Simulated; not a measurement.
# MnCl2, PBE: a self-consistent calculation at fixed positions

Program: an electronic-structure code (development build), plane waves with its own PAW datasets. The cell is a known structure type with other elements put in, then strained and with its atoms displaced. It was generated, and needn't be a real material.

## Input

Lengths are in Å, energies in eV and positions fractional. Keys for the starting density, mixing and convergence are left out.

```yaml
crystal:
  lattice:
    - [3.669674, -0.01379, 0.047416]
    - [-1.846779, 3.176387, -0.043543]
    - [0.076834, -0.037113, 5.932311]
  atoms:
    - { symbol: Mn, position: [0.943572, 0.968312, 0.00508] }
    - { symbol: Cl, position: [0.300913, 0.626893, 0.273189] }
    - { symbol: Cl, position: [0.725611, 0.314717, 0.755147] }
kpoints:
  mp_grid: { grid: [6, 6, 3], shift: [0.0, 0.0, 0.5] }
magnetization:
  spin_polarized: false
scf:
  occupations: { method: fermi_dirac }
  lower_state_search: "off"
hamiltonian:
  pseudopotentials: { kind: paw }
  xc: pbe
basis:
  ecutwfc: 420
```

## Result

- Free energy: -6058.0260 eV per cell, -2019.3420 eV per atom (its zero depends on the PAW datasets)
- Energy extrapolated to zero smearing: -6057.9106 eV per cell
- Valence electrons: 29
- k-points at the start of the run: 56
- Spin: not polarised

Electrons near each atom are the smooth valence density's integral over a sphere (radii in Å: Mn 1.40, Cl 1.28). The spheres may overlap, only waves up to 11 Å⁻¹ are summed, and the values aren't ionic charges.

| Atom | Electrons |
|---|---|
| Mn 1 | 13.96 |
| Cl 2 | 6.13 |
| Cl 3 | 6.16 |

Long-wave Fourier components of the smooth valence density, as the integral over the cell of the density times exp(-iG·r), in electrons:

| h k l | d, Å | Re | Im |
|---|---|---|---|
| 0 0 1 | 5.931 | 12.7 | -0.38 |
| 1 -1 0 | 3.185 | 5.64 | 3.04 |
| 0 1 0 | 3.169 | 6.36 | 1.35 |
| 1 0 0 | 3.165 | 8.23 | 3.87 |
| 0 0 2 | 2.965 | 3.57 | 0.57 |
| 1 -1 1 | 2.840 | 14.5 | -0.45 |
| 1 0 1 | 2.811 | 3.47 | 4.26 |
| 0 1 -1 | 2.810 | 4.83 | 0.91 |
| 0 1 1 | 2.781 | 15.0 | 2.14 |
| 1 0 -1 | 2.774 | 15.1 | 3.77 |
| 1 -1 -1 | 2.773 | 5.43 | 2.66 |
| 1 -1 2 | 2.202 | 10.2 | -0.17 |
| 1 0 2 | 2.182 | 8.97 | 2.09 |
| 0 1 -2 | 2.179 | 10.1 | 2.95 |

This state isn't known to be the ground state. Spin polarisation was switched off, and a magnetic state may lie much lower.
